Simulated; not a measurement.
# F6TlCs3, a composed functional: a self-consistent calculation at fixed positions

Program: an electronic-structure code (development build), plane waves with its own PAW datasets. The cell is strained, with displaced atoms. It was generated, and needn't be a real material.

## Input

Lengths are in Å, energies in eV and positions fractional. Keys for the starting density, mixing and convergence are left out.

```yaml
crystal:
  lattice:
    - [-0.00944, 6.987504, -0.006701]
    - [6.95414, -0.00944, -0.011515]
    - [3.480524, 3.493789, -4.928719]
  atoms:
    - { symbol: F, position: [0.013582, 0.280492, 0.9947] }
    - { symbol: F, position: [0.302916, 0.019438, 0.971904] }
    - { symbol: F, position: [0.998534, 0.729164, 0.997117] }
    - { symbol: F, position: [0.694174, 0.996261, 0.022647] }
    - { symbol: Tl, position: [0.995255, 0.994404, 0.01107] }
    - { symbol: F, position: [0.201503, 0.220072, 0.570216] }
    - { symbol: F, position: [0.795145, 0.791261, 0.419774] }
    - { symbol: Cs, position: [0.494319, 0.496849, 0.998908] }
    - { symbol: Cs, position: [0.76312, 0.273217, 0.476958] }
    - { symbol: Cs, position: [0.243015, 0.757935, 0.510753] }
kpoints:
  mp_grid: { grid: [3, 3, 4], shift: [0.5, 0.0, 0.0] }
magnetization:
  spin_polarized: false
scf:
  occupations: { method: fermi_dirac, width: 0.0885 }
  lower_state_search: "off"
hamiltonian:
  pseudopotentials: { kind: paw }
  xc: { exchange: { pbe: 0.55, slater: 0.45 }, correlation: lyp }
basis:
  ecutwfc: 420
```

## Result

- Free energy: -32738.2281 eV per cell, -3273.8228 eV per atom (its zero depends on the PAW datasets)
- Energy extrapolated to zero smearing: -32738.2281 eV per cell
- Valence electrons: 82
- k-points at the start of the run: 19
- Spin: not polarised

Electrons near each atom are the smooth valence density's integral over a sphere (radii in Å: F 0.96, Tl 1.40, Cs 1.40). The spheres may overlap, only waves up to 11 Å⁻¹ are summed, and the values aren't ionic charges.

| Atom | Electrons |
|---|---|
| F 1 | 6.74 |
| F 2 | 6.70 |
| F 3 | 6.77 |
| F 4 | 6.69 |
| Tl 5 | 12.08 |
| F 6 | 6.66 |
| F 7 | 6.71 |
| Cs 8 | 6.66 |
| Cs 9 | 6.67 |
| Cs 10 | 6.67 |

Long-wave Fourier components of the smooth valence density, as its integral over the cell times exp(-iG·r), in electrons:

| h k l | d, Å | Re | Im |
|---|---|---|---|
| 1 0 1 | 5.702 | 17.9 | -0.76 |
| 1 0 0 | 5.692 | 17.6 | -0.47 |
| 0 1 1 | 5.688 | 18.0 | -0.90 |
| 0 1 0 | 5.670 | 17.7 | -0.46 |
| 1 -1 0 | 4.936 | 12.1 | -0.43 |
| 1 1 1 | 4.922 | 11.1 | 1.48 |
| 0 0 1 | 4.920 | 18.4 | -0.86 |
| 2 0 1 | 3.494 | 33.0 | -0.10 |
| 1 1 2 | 3.486 | 5.16 | -0.98 |
| 1 -1 -1 | 3.486 | 3.00 | 0.54 |
| 1 -1 1 | 3.483 | 5.70 | -0.54 |
| 0 2 1 | 3.477 | 32.0 | -2.08 |
| 1 1 0 | 3.473 | 1.71 | 0.42 |
| 2 -1 1 | 2.979 | -5.85 | -1.21 |

This state isn't known to be the ground state.
